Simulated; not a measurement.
# CuNaRb2Cl6, PBE +U: a self-consistent calculation at fixed positions

Program: an electronic-structure code (development build), plane waves with its own PAW datasets. The cell is a known structure type with other elements put in, at an estimated volume. It was generated, and needn't be a real material.

## Input

Lengths are in Å, energies in eV and positions fractional. Keys for the starting density, mixing and convergence are left out.

```yaml
crystal:
  lattice:
    - [0.0, 4.99641137, 4.99641137]
    - [4.99641137, 0.0, 4.99641137]
    - [4.99641137, 4.99641137, 0.0]
  atoms:
    - { symbol: Cu, position: [0.0, 0.0, 0.0], spin: 2.0 }
    - { symbol: Na, position: [0.5, 0.5, 0.5] }
    - { symbol: Rb, position: [0.25, 0.25, 0.25] }
    - { symbol: Rb, position: [0.75, 0.75, 0.75] }
    - { symbol: Cl, position: [0.77319608, 0.22680392, 0.22680392] }
    - { symbol: Cl, position: [0.22680392, 0.77319608, 0.77319608] }
    - { symbol: Cl, position: [0.22680392, 0.77319608, 0.22680392] }
    - { symbol: Cl, position: [0.77319608, 0.22680392, 0.77319608] }
    - { symbol: Cl, position: [0.22680392, 0.22680392, 0.77319608] }
    - { symbol: Cl, position: [0.77319608, 0.77319608, 0.22680392] }
kpoints:
  mp_grid: { grid: [3, 3, 3], shift: [0.0, 0.0, 0.0] }
magnetization:
  spin_polarized: true
scf:
  occupations: { method: fermi_dirac, width: 0.0321 }
hamiltonian:
  pseudopotentials: { kind: paw }
  xc: pbe
  hubbard:
    projectors: all-electron-ortho-atomic
    sites: [{ species: Cu, l: d, u_eff: 3.95 }]
basis:
  ecutwfc: 420
```

## Result

- Free energy: -21134.7338 eV per cell, -2113.4734 eV per atom (its zero depends on the PAW datasets)
- Energy extrapolated to zero smearing: -21134.7334 eV per cell
- Valence electrons: 88
- k-points at the start of the run: 4
- Spin: collinear
- Total spin moment of the cell: about 2.0 μB

Electrons near each atom are the smooth valence density's integral over a sphere (radii in Å: Cu 1.40, Na 1.40, Rb 1.40, Cl 1.28). The spheres may overlap, only waves up to 11 Å⁻¹ are summed, and the values aren't ionic charges. The spin moments are the program's own, from other spheres that don't overlap.

| Atom | Electrons | Spin moment, μB |
|---|---|---|
| Cu 1 | 18.94 | 0.71 |
| Na 2 | 8.29 | 0.03 |
| Rb 3 | 7.46 | 0.00 |
| Rb 4 | 7.46 | 0.00 |
| Cl 5 | 6.23 | 0.15 |
| Cl 6 | 6.23 | 0.15 |
| Cl 7 | 6.23 | 0.15 |
| Cl 8 | 6.23 | 0.15 |
| Cl 9 | 6.23 | 0.15 |
| Cl 10 | 6.23 | 0.15 |

Eigenvalues of the Hubbard occupation matrices (spin up; spin down):

- Cu 1 3d: 0.99 0.99 1.00 1.00 1.00; 0.69 0.69 1.00 1.00 1.00

Long-wave Fourier components of the smooth valence density, as its integral over the cell times exp(-iG·r), in electrons:

| h k l | d, Å | Re | Im |
|---|---|---|---|
| 0 1 0 | 5.769 | 14.5 | 0.00 |
| 1 0 0 | 5.769 | 14.5 | 0.00 |
| 0 0 1 | 5.769 | 14.5 | 0.00 |
| 1 1 1 | 5.769 | 14.5 | 0.00 |
| 0 1 1 | 4.996 | 23.1 | 0.00 |
| 1 0 1 | 4.996 | 23.1 | 0.00 |
| 1 1 0 | 4.996 | 23.1 | 0.00 |
| 1 2 1 | 3.533 | 24.4 | 0.00 |
| 1 -1 0 | 3.533 | 24.4 | 0.00 |
| 2 1 1 | 3.533 | 24.4 | 0.00 |
| 0 1 -1 | 3.533 | 24.4 | 0.00 |
| 1 0 -1 | 3.533 | 24.4 | 0.00 |
| 1 1 2 | 3.533 | 24.4 | 0.00 |
| 0 2 1 | 3.013 | 6.82 | 0.00 |

This state isn't known to be the ground state.
